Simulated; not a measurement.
# Sr2F4, r2SCAN: a self-consistent calculation at fixed positions

Program: an electronic-structure code (development build), plane waves with its own PAW datasets. The cell is strained, with displaced atoms. It was generated, and needn't be a real material. It carries a charge of -2 e.

## Input

Lengths are in Å, energies in eV and positions fractional. Keys for the starting density, mixing and convergence are left out.

```yaml
crystal:
  lattice:
    - [-2.991092, 0.03483, 2.981556]
    - [2.975104, 0.008187, 2.965569]
    - [-0.026643, 5.886782, 0.043017]
  atoms:
    - { symbol: Sr, position: [0.025374, 0.000363, 0.985673] }
    - { symbol: Sr, position: [0.509572, 0.488659, 0.506195] }
    - { symbol: F, position: [0.013338, 0.470681, 0.244192] }
    - { symbol: F, position: [0.513476, 0.004166, 0.754877] }
    - { symbol: F, position: [0.007581, 0.520349, 0.750102] }
    - { symbol: F, position: [0.514595, 0.005518, 0.240875] }
kpoints:
  mp_grid: { grid: [4, 4, 3], shift: [0.0, 0.5, 0.5] }
magnetization:
  spin_polarized: false
scf:
  occupations: { method: fermi_dirac }
  lower_state_search: "off"
hamiltonian:
  pseudopotentials: { kind: paw }
  xc: r2scan
total_charge: -2
basis:
  ecutwfc: 500
```

## Result

- Free energy: -10342.9108 eV per cell, -1723.8185 eV per atom (its zero depends on the PAW datasets)
- Energy extrapolated to zero smearing: -10342.8341 eV per cell
- Valence electrons: 50
- k-points at the start of the run: 24
- Spin: not polarised

Electrons near each atom are the smooth valence density's integral over a sphere (radii in Å: Sr 1.40, F 0.96). The spheres may overlap, only waves up to 11 Å⁻¹ are summed, and the values aren't ionic charges.

| Atom | Electrons |
|---|---|
| Sr 1 | 8.19 |
| Sr 2 | 8.18 |
| F 3 | 6.77 |
| F 4 | 6.79 |
| F 5 | 6.79 |
| F 6 | 6.77 |

Long-wave Fourier components of the smooth valence density, as the integral over the cell of the density times exp(-iG·r), in electrons:

| h k l | d, Å | Re | Im |
|---|---|---|---|
| 0 0 1 | 5.886 | 0.76 | 0.99 |
| 1 0 0 | 4.223 | 0.00 | -0.36 |
| 0 1 0 | 4.201 | 0.22 | -1.20 |
| 1 0 1 | 3.458 | 10.1 | -0.86 |
| 0 1 1 | 3.426 | 8.90 | 0.54 |
| 0 1 -1 | 3.413 | 12.6 | 0.09 |
| 1 0 -1 | 3.405 | 10.1 | -1.39 |
| 1 -1 0 | 2.983 | -12.5 | 0.31 |
| 1 1 0 | 2.973 | -12.5 | 1.01 |
| 0 0 2 | 2.943 | -12.7 | -0.22 |
| 1 -1 1 | 2.670 | 1.17 | 0.34 |
| 1 1 1 | 2.670 | -2.02 | -0.09 |
| 1 -1 -1 | 2.651 | -2.54 | -0.36 |
| 1 1 -1 | 2.639 | 0.55 | -1.19 |

This state isn't known to be the ground state.
